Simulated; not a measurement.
# Ti4Li4O8, PBE +U: a self-consistent calculation at fixed positions

Program: an electronic-structure code (development build), plane waves with its own PAW datasets. The cell is a known structure type with other elements put in, at an estimated volume. It was generated, and needn't be a real material.

## Input

Lengths are in Å, energies in eV and positions fractional. Keys for the starting density, mixing and convergence are left out.

```yaml
crystal:
  lattice:
    - [2.0580818, 6.17424642, -4.39446086]
    - [4.11616462, 0.0, 0.0]
    - [-2.0580818, 2.05808282, 4.39446086]
  atoms:
    - { symbol: Ti, position: [0.0, 0.0, 0.0] }
    - { symbol: Ti, position: [0.5, 0.0, 0.5] }
    - { symbol: Ti, position: [0.125, 0.25, 0.625] }
    - { symbol: Ti, position: [0.625, 0.25, 0.125] }
    - { symbol: Li, position: [0.25, 0.5, 0.25] }
    - { symbol: Li, position: [0.75, 0.5, 0.75] }
    - { symbol: Li, position: [0.375, 0.75, 0.875] }
    - { symbol: Li, position: [0.875, 0.75, 0.375] }
    - { symbol: O, position: [0.375, 0.25, 0.875] }
    - { symbol: O, position: [0.875, 0.25, 0.375] }
    - { symbol: O, position: [0.0, 0.5, 0.0] }
    - { symbol: O, position: [0.5, 0.5, 0.5] }
    - { symbol: O, position: [0.25, 0.0, 0.25] }
    - { symbol: O, position: [0.75, 0.0, 0.75] }
    - { symbol: O, position: [0.125, 0.75, 0.625] }
    - { symbol: O, position: [0.625, 0.75, 0.125] }
kpoints:
  mp_grid: { grid: [3, 5, 4], shift: [0.5, 0.0, 0.5] }
magnetization:
  spin_polarized: true
scf:
  occupations: { method: gaussian, width: 0.1608 }
hamiltonian:
  pseudopotentials: { kind: paw }
  xc: pbe
  hubbard:
    projectors: all-electron-ortho-atomic
    sites: [{ species: Ti, l: d, u_eff: 2.96 }]
basis:
  ecutwfc: 420
```

## Result

- Free energy: -15369.4090 eV per cell, -960.5881 eV per atom (its zero depends on the PAW datasets)
- Energy extrapolated to zero smearing: -15369.4090 eV per cell
- Valence electrons: 108
- k-points at the start of the run: 30 (the crystal's symmetry wasn't imposed)
- Spin: collinear
- Total spin moment of the cell: about 0.0 μB

Electrons near each atom are the smooth valence density's integral over a sphere (radii in Å: Ti 1.40, Li 1.40, O 0.95). The spheres may overlap, only waves up to 11 Å⁻¹ are summed, and the values aren't ionic charges. The spin moments are the program's own, from other spheres that don't overlap.

| Atom | Electrons | Spin moment, μB |
|---|---|---|
| Ti 1 | 11.27 | 0.66 |
| Ti 2 | 11.27 | -0.66 |
| Ti 3 | 11.27 | -0.66 |
| Ti 4 | 11.27 | 0.66 |
| Li 5 | 3.57 | 0.00 |
| Li 6 | 3.57 | 0.00 |
| Li 7 | 3.57 | 0.00 |
| Li 8 | 3.57 | 0.00 |
| O 9 | 5.75 | 0.00 |
| O 10 | 5.75 | 0.00 |
| O 11 | 5.75 | -0.01 |
| O 12 | 5.75 | 0.01 |
| O 13 | 5.75 | 0.00 |
| O 14 | 5.75 | 0.00 |
| O 15 | 5.75 | 0.01 |
| O 16 | 5.75 | -0.01 |

Long-wave Fourier components of the smooth valence density, as its integral over the cell times exp(-iG·r), in electrons:

| h k l | d, Å | Re | Im |
|---|---|---|---|
| 0 1 0 | 3.728 | 12.4 | -12.4 |
| 1 0 1 | 3.728 | 12.4 | 12.4 |
| 1 1 -1 | 3.728 | 12.4 | 12.4 |
| 2 0 0 | 3.728 | 12.4 | -12.4 |
| 1 1 1 | 2.427 | -0.09 | 0.00 |
| 0 1 -2 | 2.427 | 0.37 | 0.00 |
| 2 -1 0 | 2.427 | 0.37 | 0.00 |
| 3 1 -1 | 2.427 | -0.09 | 0.00 |
| 0 0 2 | 2.387 | 8.41 | -8.41 |
| 1 -1 -1 | 2.387 | 8.41 | -8.41 |
| 2 1 -2 | 2.387 | 8.41 | -8.41 |
| 3 0 -1 | 2.387 | 8.42 | 8.42 |
| 2 0 -2 | 2.197 | 55.3 | 0.00 |
| 1 2 -1 | 2.058 | 51.7 | 0.00 |

This state isn't known to be the ground state.
